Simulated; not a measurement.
# P8Pr4Tl4, r2SCAN: a self-consistent calculation at fixed positions

Program: an electronic-structure code (development build), plane waves with its own PAW datasets. The cell is a known structure type with other elements put in, at an estimated volume. It was generated, and needn't be a real material.

## Input

Lengths are in Å, energies in eV and positions fractional. Keys for the starting density, mixing and convergence are left out.

```yaml
crystal:
  lattice:
    - [21.55701, 0.0, 0.0]
    - [0.0, 4.108854, 0.0]
    - [0.0, 0.0, 4.171767]
  atoms:
    - { symbol: P, position: [0.00161, 0.25, 0.2016] }
    - { symbol: P, position: [0.49839, 0.75, 0.7016] }
    - { symbol: P, position: [0.50161, 0.25, 0.2984] }
    - { symbol: P, position: [0.99839, 0.75, 0.7984] }
    - { symbol: Pr, position: [0.11571, 0.25, 0.7253] }
    - { symbol: Pr, position: [0.38429, 0.75, 0.2253] }
    - { symbol: Pr, position: [0.61571, 0.25, 0.7747] }
    - { symbol: Pr, position: [0.88429, 0.75, 0.2747] }
    - { symbol: Tl, position: [0.25021, 0.25, 0.2244] }
    - { symbol: Tl, position: [0.24979, 0.75, 0.7244] }
    - { symbol: Tl, position: [0.75021, 0.25, 0.2756] }
    - { symbol: Tl, position: [0.74979, 0.75, 0.7756] }
    - { symbol: P, position: [0.33884, 0.25, 0.7247] }
    - { symbol: P, position: [0.16116, 0.75, 0.2247] }
    - { symbol: P, position: [0.83884, 0.25, 0.7753] }
    - { symbol: P, position: [0.66116, 0.75, 0.2753] }
kpoints:
  mp_grid: { grid: [1, 5, 4], shift: [0.5, 0.0, 0.5] }
magnetization:
  spin_polarized: false
scf:
  occupations: { method: fermi_dirac }
  lower_state_search: standard
hamiltonian:
  pseudopotentials: { kind: paw }
  xc: r2scan
basis:
  ecutwfc: 500
```

## Result

- Free energy: -79702.4363 eV per cell, -4981.4023 eV per atom (its zero depends on the PAW datasets)
- Energy extrapolated to zero smearing: -79701.7651 eV per cell
- Valence electrons: 144
- k-points at the start of the run: 6
- Spin: not polarised

Electrons near each atom are the smooth valence density's integral over a sphere (radii in Å: P 1.39, Pr 1.40, Tl 1.40). The spheres may overlap, only waves up to 11 Å⁻¹ are summed, and the values aren't ionic charges.

| Atom | Electrons |
|---|---|
| P 1 | 4.16 |
| P 2 | 4.16 |
| P 3 | 4.16 |
| P 4 | 4.16 |
| Pr 5 | 10.33 |
| Pr 6 | 10.33 |
| Pr 7 | 10.33 |
| Pr 8 | 10.33 |
| Tl 9 | 11.53 |
| Tl 10 | 11.53 |
| Tl 11 | 11.53 |
| Tl 12 | 11.53 |
| P 13 | 4.50 |
| P 14 | 4.50 |
| P 15 | 4.50 |
| P 16 | 4.50 |

Long-wave Fourier components of the smooth valence density, as its integral over the cell times exp(-iG·r), in electrons:

| h k l | d, Å | Re | Im |
|---|---|---|---|
| 2 0 0 | 10.778 | -33.0 | 0.00 |
| 4 0 0 | 5.389 | 9.63 | 0.00 |
| 1 0 1 | 4.096 | 0.82 | 0.00 |
| 1 0 -1 | 4.096 | 0.82 | 0.00 |
| 2 0 1 | 3.890 | 19.3 | 0.00 |
| 2 0 -1 | 3.890 | -19.3 | 0.00 |
| 2 1 0 | 3.839 | -19.6 | 0.00 |
| 2 -1 0 | 3.839 | 19.6 | 0.00 |
| 3 0 1 | 3.608 | 3.77 | 0.00 |
| 3 0 -1 | 3.608 | 3.77 | 0.00 |
| 6 0 0 | 3.593 | -23.2 | 0.00 |
| 4 0 1 | 3.299 | 12.0 | 0.00 |
| 4 0 -1 | 3.299 | -12.0 | 0.00 |
| 4 1 0 | 3.268 | -13.1 | 0.00 |

This state isn't known to be the ground state.
